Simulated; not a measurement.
# Pt3PdSb4Se4, PBE with spin-orbit coupling: a self-consistent calculation at fixed positions

Program: an electronic-structure code (development build), plane waves with its own PAW datasets. The cell is a crystal's, with a point defect. It was generated, and needn't be a real material.

## Input

Lengths are in Å, energies in eV and positions fractional. Keys for the starting density, mixing and convergence are left out.

```yaml
crystal:
  lattice:
    - [6.316738, -0.010493, 0.023507]
    - [-0.010493, 6.367402, 0.019623]
    - [0.023507, 0.019623, 6.154734]
  atoms:
    - { symbol: Pt, position: [0.013437, 0.979067, 0.017803] }
    - { symbol: Pt, position: [0.454723, 0.977288, 0.488739] }
    - { symbol: Pd, position: [0.510134, 0.484131, 0.002913] }
    - { symbol: Pt, position: [0.994516, 0.48378, 0.491929] }
    - { symbol: Sb, position: [0.620696, 0.646764, 0.633903] }
    - { symbol: Sb, position: [0.875673, 0.427161, 0.128519] }
    - { symbol: Sb, position: [0.129373, 0.863746, 0.342059] }
    - { symbol: Sb, position: [0.392336, 0.134249, 0.878006] }
    - { symbol: Se, position: [0.386598, 0.39497, 0.384307] }
    - { symbol: Se, position: [0.170386, 0.625744, 0.883744] }
    - { symbol: Se, position: [0.899631, 0.101366, 0.630565] }
    - { symbol: Se, position: [0.629087, 0.909714, 0.097232] }
kpoints:
  mp_grid: { grid: [3, 3, 3], shift: [0.0, 0.5, 0.0] }
magnetization:
  noncollinear: true
  spin_orbit: true
scf:
  occupations: { method: fermi_dirac }
hamiltonian:
  pseudopotentials: { kind: paw_fr }
  xc: pbe
basis:
  ecutwfc: 420
```

## Result

- Free energy: -92473.6530 eV per cell, -7706.1378 eV per atom (its zero depends on the PAW datasets)
- Energy extrapolated to zero smearing: -92473.5779 eV per cell
- Valence electrons: 196
- k-points at the start of the run: 14
- Spin: spinor wavefunctions, with every site's spin moment under 0.01 μB

Electrons near each atom are the smooth valence density's integral over a sphere (radii in Å: Pt 1.40, Pd 1.40, Sb 1.40, Se 1.40). The spheres may overlap, only waves up to 11 Å⁻¹ are summed, and the values aren't ionic charges.

| Atom | Electrons |
|---|---|
| Pt 1 | 17.32 |
| Pt 2 | 17.23 |
| Pd 3 | 17.70 |
| Pt 4 | 17.13 |
| Sb 5 | 13.21 |
| Sb 6 | 13.28 |
| Sb 7 | 13.61 |
| Sb 8 | 13.26 |
| Se 9 | 15.07 |
| Se 10 | 15.12 |
| Se 11 | 14.98 |
| Se 12 | 15.16 |

Long-wave Fourier components of the smooth valence density, as its integral over the cell times exp(-iG·r), in electrons:

| h k l | d, Å | Re | Im |
|---|---|---|---|
| 0 1 0 | 6.367 | -0.49 | 6.39 |
| 1 0 0 | 6.317 | -3.34 | -6.85 |
| 0 0 1 | 6.154 | 4.67 | -3.21 |
| 1 -1 0 | 4.492 | 0.73 | -1.21 |
| 1 1 0 | 4.477 | 3.83 | 2.19 |
| 0 1 1 | 4.439 | 2.20 | 5.29 |
| 1 0 1 | 4.425 | -3.88 | 1.25 |
| 0 1 -1 | 4.411 | -0.02 | 1.75 |
| 1 0 -1 | 4.391 | -2.65 | 5.27 |
| 1 1 1 | 3.637 | 19.6 | 13.5 |
| 1 -1 1 | 3.630 | 6.41 | -2.18 |
| 1 -1 -1 | 3.627 | 24.0 | -8.11 |
| 1 1 -1 | 3.604 | 16.9 | 9.00 |
| 0 2 0 | 3.184 | 56.6 | 8.46 |

This state isn't known to be the ground state.
